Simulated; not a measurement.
# Se4Cm2, PBE: a self-consistent calculation at fixed positions

Program: an electronic-structure code (development build), plane waves with its own PAW datasets. The cell is strained, with displaced atoms. It was generated, and needn't be a real material.

## Input

Lengths are in Å, energies in eV and positions fractional. Keys for the starting density, mixing and convergence are left out.

```yaml
crystal:
  lattice:
    - [4.07349, 0.005299, 0.025503]
    - [0.005299, 4.054994, -0.019212]
    - [0.052108, -0.039253, 8.2829]
  atoms:
    - { symbol: Se, position: [0.00697, 0.01297, 0.000143] }
    - { symbol: Se, position: [0.493221, 0.492374, 0.000986] }
    - { symbol: Se, position: [0.495761, 0.007443, 0.631712] }
    - { symbol: Se, position: [0.991388, 0.500764, 0.369826] }
    - { symbol: Cm, position: [0.501309, 0.003063, 0.265626] }
    - { symbol: Cm, position: [0.992563, 0.510215, 0.725021] }
kpoints:
  mp_grid: { grid: [5, 5, 2], shift: [0.0, 0.5, 0.0] }
magnetization:
  spin_polarized: false
scf:
  occupations: { method: fermi_dirac }
  lower_state_search: "off"
hamiltonian:
  pseudopotentials: { kind: paw }
  xc: pbe
basis:
  ecutwfc: 420
```

## Result

- Free energy: -54264.4527 eV per cell, -9044.0755 eV per atom (its zero depends on the PAW datasets)
- Energy extrapolated to zero smearing: -54263.8308 eV per cell
- Valence electrons: 100
- k-points at the start of the run: 26
- Spin: not polarised

Electrons near each atom are the smooth valence density's integral over a sphere (radii in Å: Se 1.40, Cm 1.40). The spheres may overlap, only waves up to 11 Å⁻¹ are summed, and the values aren't ionic charges.

| Atom | Electrons |
|---|---|
| Se 1 | 14.97 |
| Se 2 | 14.97 |
| Se 3 | 15.08 |
| Se 4 | 15.08 |
| Cm 5 | 15.46 |
| Cm 6 | 15.45 |

Long-wave Fourier components of the smooth valence density, as its integral over the cell times exp(-iG·r), in electrons:

| h k l | d, Å | Re | Im |
|---|---|---|---|
| 0 0 1 | 8.282 | 5.44 | -0.13 |
| 0 0 2 | 4.141 | -0.51 | -1.60 |
| 1 0 0 | 4.073 | -0.03 | -0.05 |
| 0 1 0 | 4.055 | -0.01 | -1.62 |
| 1 0 1 | 3.673 | -0.47 | 3.56 |
| 0 1 -1 | 3.655 | 1.23 | 3.44 |
| 1 0 -1 | 3.637 | -1.04 | -6.20 |
| 0 1 1 | 3.628 | 0.25 | -5.97 |
| 1 0 2 | 2.922 | -0.26 | 15.4 |
| 0 1 -2 | 2.911 | -0.18 | 14.9 |
| 1 0 -2 | 2.886 | 1.24 | -18.1 |
| 0 1 2 | 2.884 | -0.85 | -18.2 |
| 1 1 0 | 2.878 | -18.5 | -0.26 |
| 1 -1 0 | 2.870 | -18.3 | -2.18 |

This state isn't known to be the ground state.
